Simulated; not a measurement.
# S4Pr2, PBE +U: a self-consistent calculation at fixed positions

Program: an electronic-structure code (development build), plane waves with its own PAW datasets. The cell is a known structure type with other elements put in, at an estimated volume. It was generated, and needn't be a real material.

## Input

Lengths are in Å, energies in eV and positions fractional. Keys for the starting density, mixing and convergence are left out.

```yaml
crystal:
  lattice:
    - [4.013705, 0.0, 0.0]
    - [0.0, 4.013705, 0.0]
    - [0.0, 0.0, 8.188939]
  atoms:
    - { symbol: S, position: [0.0, 0.0, 0.0] }
    - { symbol: S, position: [0.5, 0.5, 0.0] }
    - { symbol: S, position: [0.5, 0.0, 0.63] }
    - { symbol: S, position: [0.0, 0.5, 0.37] }
    - { symbol: Pr, position: [0.5, 0.0, 0.27], spin: 2.0 }
    - { symbol: Pr, position: [0.0, 0.5, 0.73], spin: -2.0 }
kpoints:
  mp_grid: { grid: [5, 5, 3], shift: [0.5, 0.5, 0.0] }
magnetization:
  spin_polarized: true
scf:
  occupations: { method: gaussian, width: 0.0816 }
hamiltonian:
  pseudopotentials: { kind: paw }
  xc: pbe
  hubbard:
    projectors: all-electron-ortho-atomic
    sites: [{ species: Pr, l: f, u_eff: 6.85 }]
basis:
  ecutwfc: 420
```

## Result

- Free energy: -17486.0332 eV per cell, -2914.3389 eV per atom (its zero depends on the PAW datasets)
- Energy extrapolated to zero smearing: -17486.0299 eV per cell
- Valence electrons: 50
- k-points at the start of the run: 12
- Spin: collinear
- Total spin moment of the cell: about 0.0 μB

Electrons near each atom are the smooth valence density's integral over a sphere (radii in Å: S 1.32, Pr 1.40). The spheres may overlap, only waves up to 11 Å⁻¹ are summed, and the values aren't ionic charges. The spin moments are the program's own, from other spheres that don't overlap.

| Atom | Electrons | Spin moment, μB |
|---|---|---|
| S 1 | 5.19 | 0.00 |
| S 2 | 5.19 | 0.00 |
| S 3 | 5.37 | 0.01 |
| S 4 | 5.37 | -0.01 |
| Pr 5 | 10.30 | 1.98 |
| Pr 6 | 10.30 | -1.98 |

Long-wave Fourier components of the smooth valence density, as the integral over the cell of the density times exp(-iG·r), in electrons:

| h k l | d, Å | Re | Im |
|---|---|---|---|
| 0 0 1 | 8.189 | 0.47 | 0.00 |
| 0 0 2 | 4.095 | -8.03 | 0.00 |
| 0 1 1 | 3.604 | 0.00 | -8.67 |
| 0 1 -1 | 3.604 | 0.00 | 8.67 |
| 1 0 1 | 3.604 | 0.00 | 8.67 |
| 1 0 -1 | 3.604 | 0.00 | -8.67 |
| 0 1 2 | 2.866 | 0.00 | -2.34 |
| 0 1 -2 | 2.866 | 0.00 | 2.34 |
| 1 0 2 | 2.866 | 0.00 | 2.34 |
| 1 0 -2 | 2.866 | 0.00 | -2.34 |
| 1 1 0 | 2.838 | -10.4 | 0.00 |
| 1 -1 0 | 2.838 | -10.4 | 0.00 |
| 0 0 3 | 2.730 | 11.1 | 0.00 |
| 1 1 1 | 2.682 | 8.31 | 0.00 |

This state isn't known to be the ground state. An open f shell has many self-consistent states, and a run often ends in a higher one.
